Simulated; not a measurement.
# Nd2Ni2H3, a composed functional: a self-consistent calculation at fixed positions

Program: an electronic-structure code (development build), plane waves with its own PAW datasets. The cell is a known structure type with other elements put in, at an estimated volume. It was generated, and needn't be a real material.

## Input

Lengths are in Å, energies in eV and positions fractional. Keys for the starting density, mixing and convergence are left out.

```yaml
crystal:
  lattice:
    - [3.759736, 0.0, 0.0]
    - [1.879868, -10.017803, 0.0]
    - [0.0, 0.0, -3.456882]
  atoms:
    - { symbol: Nd, position: [0.17641, 0.64718, 0.0] }
    - { symbol: Nd, position: [0.82359, 0.35282, 0.0] }
    - { symbol: Ni, position: [0.28698, 0.42604, 0.5] }
    - { symbol: Ni, position: [0.71302, 0.57396, 0.5] }
    - { symbol: H, position: [0.4198, 0.1604, 0.5] }
    - { symbol: H, position: [0.5802, 0.8396, 0.5] }
    - { symbol: H, position: [0.0, 0.0, 0.0] }
kpoints:
  mp_grid: { grid: [5, 2, 5], shift: [0.5, 0.5, 0.5] }
magnetization:
  spin_polarized: false
scf:
  occupations: { method: fermi_dirac, width: 0.014 }
  lower_state_search: "off"
hamiltonian:
  pseudopotentials: { kind: paw }
  xc: { exchange: { rpw86: 0.19, pbe: 0.81 }, correlation: pbe }
basis:
  ecutwfc: 420
```

## Result

- Free energy: -26414.6508 eV per cell, -3773.5215 eV per atom (its zero depends on the PAW datasets)
- Energy extrapolated to zero smearing: -26414.6341 eV per cell
- Valence electrons: 67
- k-points at the start of the run: 15
- Spin: not polarised

Electrons near each atom are the smooth valence density's integral over a sphere (radii in Å: Nd 1.40, Ni 1.38, H 0.66). The spheres may overlap, only waves up to 11 Å⁻¹ are summed, and the values aren't ionic charges.

| Atom | Electrons |
|---|---|
| Nd 1 | 11.75 |
| Nd 2 | 11.75 |
| Ni 3 | 18.00 |
| Ni 4 | 18.00 |
| H 5 | 0.48 |
| H 6 | 0.48 |
| H 7 | 0.44 |

Long-wave Fourier components of the smooth valence density, as its integral over the cell times exp(-iG·r), in electrons:

| h k l | d, Å | Re | Im |
|---|---|---|---|
| 0 1 0 | 10.018 | -44.7 | 0.00 |
| 0 2 0 | 5.009 | 14.2 | 0.00 |
| 1 0 0 | 3.695 | -0.25 | 0.00 |
| 1 1 0 | 3.695 | -0.25 | 0.00 |
| 0 0 1 | 3.457 | -14.5 | 0.00 |
| 0 3 0 | 3.339 | 8.08 | 0.00 |
| 1 2 0 | 3.276 | 4.60 | 0.00 |
| 1 -1 0 | 3.276 | 4.61 | 0.00 |
| 0 1 1 | 3.268 | 16.5 | 0.00 |
| 0 1 -1 | 3.268 | 16.5 | 0.00 |
| 0 2 1 | 2.845 | -18.0 | 0.00 |
| 0 2 -1 | 2.845 | -18.0 | 0.00 |
| 1 3 0 | 2.742 | -13.5 | 0.00 |
| 1 -2 0 | 2.742 | -13.5 | 0.00 |

This state isn't known to be the ground state.
